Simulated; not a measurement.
# Ag3Lu, PBE: a self-consistent calculation at fixed positions

Program: an electronic-structure code (development build), plane waves with its own PAW datasets. The cell is a crystal's, with a point defect. It was generated, and needn't be a real material.

## Input

Lengths are in Å, energies in eV and positions fractional. Keys for the starting density, mixing and convergence are left out.

```yaml
crystal:
  lattice:
    - [-0.015644, 0.107363, 4.242442]
    - [3.410706, -3.395681, 2.02257]
    - [3.285823, 3.255154, -2.047663]
  atoms:
    - { symbol: Ag, position: [0.381839, 0.750316, 0.466441] }
    - { symbol: Ag, position: [0.190119, 0.349542, 0.764964] }
    - { symbol: Ag, position: [0.81989, 0.588415, 0.207317] }
    - { symbol: Lu, position: [0.009493, 0.014996, 0.938227] }
kpoints:
  mp_grid: { grid: [5, 4, 4], shift: [0.0, 0.0, 0.0] }
magnetization:
  spin_polarized: false
scf:
  occupations: { method: fermi_dirac }
  lower_state_search: "off"
hamiltonian:
  pseudopotentials: { kind: paw }
  xc: pbe
basis:
  ecutwfc: 420
```

## Result

- Free energy: -37503.1835 eV per cell, -9375.7959 eV per atom (its zero depends on the PAW datasets)
- Energy extrapolated to zero smearing: -37503.1519 eV per cell
- Valence electrons: 82
- k-points at the start of the run: 42
- Spin: not polarised

Electrons near each atom are the smooth valence density's integral over a sphere (radii in Å: Ag 1.40, Lu 1.40). The spheres may overlap, only waves up to 11 Å⁻¹ are summed, and the values aren't ionic charges.

| Atom | Electrons |
|---|---|
| Ag 1 | 18.14 |
| Ag 2 | 18.09 |
| Ag 3 | 18.13 |
| Lu 4 | 22.80 |

Long-wave Fourier components of the smooth valence density, as its integral over the cell times exp(-iG·r), in electrons:

| h k l | d, Å | Re | Im |
|---|---|---|---|
| 0 1 0 | 4.853 | -2.07 | 9.51 |
| 0 0 1 | 4.656 | 9.39 | 4.99 |
| 1 0 0 | 3.674 | 19.7 | -11.2 |
| 1 0 -1 | 3.590 | 5.75 | 1.79 |
| 1 1 0 | 3.571 | 2.49 | -17.5 |
| 1 1 -1 | 3.510 | 15.1 | 3.01 |
| 0 1 -1 | 3.374 | -8.63 | -24.2 |
| 0 1 1 | 3.346 | 34.2 | -3.90 |
| 1 -1 0 | 2.542 | 15.2 | 6.84 |
| 1 -1 -1 | 2.509 | 40.2 | -21.2 |
| 1 0 1 | 2.478 | 41.4 | 14.8 |
| 1 2 0 | 2.442 | 40.9 | 10.4 |
| 1 1 1 | 2.440 | -5.32 | 6.58 |
| 1 2 -1 | 2.428 | 12.9 | -11.2 |

This state isn't known to be the ground state.
